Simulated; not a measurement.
# Pt5La2, PBE: a self-consistent calculation at fixed positions

Program: an electronic-structure code (development build), plane waves with its own PAW datasets. The cell is a crystal's, with a point defect. It was generated, and needn't be a real material.

## Input

Lengths are in Å, energies in eV and positions fractional. Keys for the starting density, mixing and convergence are left out.

```yaml
crystal:
  lattice:
    - [8.080603, -0.058471, -0.042066]
    - [-0.029235, 4.017511, -0.010373]
    - [-0.021033, -0.010373, 3.992175]
  atoms:
    - { symbol: Pt, position: [0.007137, 0.509208, 0.524564] }
    - { symbol: Pt, position: [0.255383, 0.013066, 0.496301] }
    - { symbol: Pt, position: [0.756385, 0.976706, 0.483185] }
    - { symbol: Pt, position: [0.229426, 0.526116, 0.96811] }
    - { symbol: Pt, position: [0.756952, 0.510852, 0.017882] }
    - { symbol: La, position: [0.980672, 0.983642, 0.004001] }
    - { symbol: La, position: [0.497597, 0.013338, 0.007324] }
kpoints:
  mp_grid: { grid: [3, 5, 5], shift: [0.0, 0.0, 0.5] }
magnetization:
  spin_polarized: false
scf:
  occupations: { method: fermi_dirac }
  lower_state_search: "off"
hamiltonian:
  pseudopotentials: { kind: paw }
  xc: pbe
basis:
  ecutwfc: 420
```

## Result

- Free energy: -75118.2929 eV per cell, -10731.1847 eV per atom (its zero depends on the PAW datasets)
- Energy extrapolated to zero smearing: -75118.2371 eV per cell
- Valence electrons: 112
- k-points at the start of the run: 38
- Spin: not polarised

Electrons near each atom are the smooth valence density's integral over a sphere (radii in Å: Pt 1.40, La 1.40). The spheres may overlap, only waves up to 11 Å⁻¹ are summed, and the values aren't ionic charges.

| Atom | Electrons |
|---|---|
| Pt 1 | 17.33 |
| Pt 2 | 17.13 |
| Pt 3 | 17.25 |
| Pt 4 | 17.21 |
| Pt 5 | 17.25 |
| La 6 | 8.90 |
| La 7 | 8.49 |

Long-wave Fourier components of the smooth valence density, as its integral over the cell times exp(-iG·r), in electrons:

| h k l | d, Å | Re | Im |
|---|---|---|---|
| 1 0 0 | 8.080 | 19.6 | 0.36 |
| 2 0 0 | 4.040 | -27.9 | 0.21 |
| 0 1 0 | 4.017 | -1.27 | 4.90 |
| 0 0 1 | 3.992 | -1.47 | 1.06 |
| 1 -1 0 | 3.618 | -12.9 | -1.34 |
| 1 0 -1 | 3.594 | -15.2 | -0.81 |
| 1 1 0 | 3.576 | -16.2 | 2.91 |
| 1 0 1 | 3.564 | -5.18 | 3.70 |
| 2 -1 0 | 2.869 | -3.68 | 7.56 |
| 2 0 -1 | 2.855 | -3.33 | -3.16 |
| 0 1 -1 | 2.839 | -22.8 | 5.24 |
| 2 1 0 | 2.828 | -3.16 | 2.83 |
| 2 0 1 | 2.825 | -1.61 | 0.52 |
| 0 1 1 | 2.824 | -23.2 | -2.84 |

This state isn't known to be the ground state.
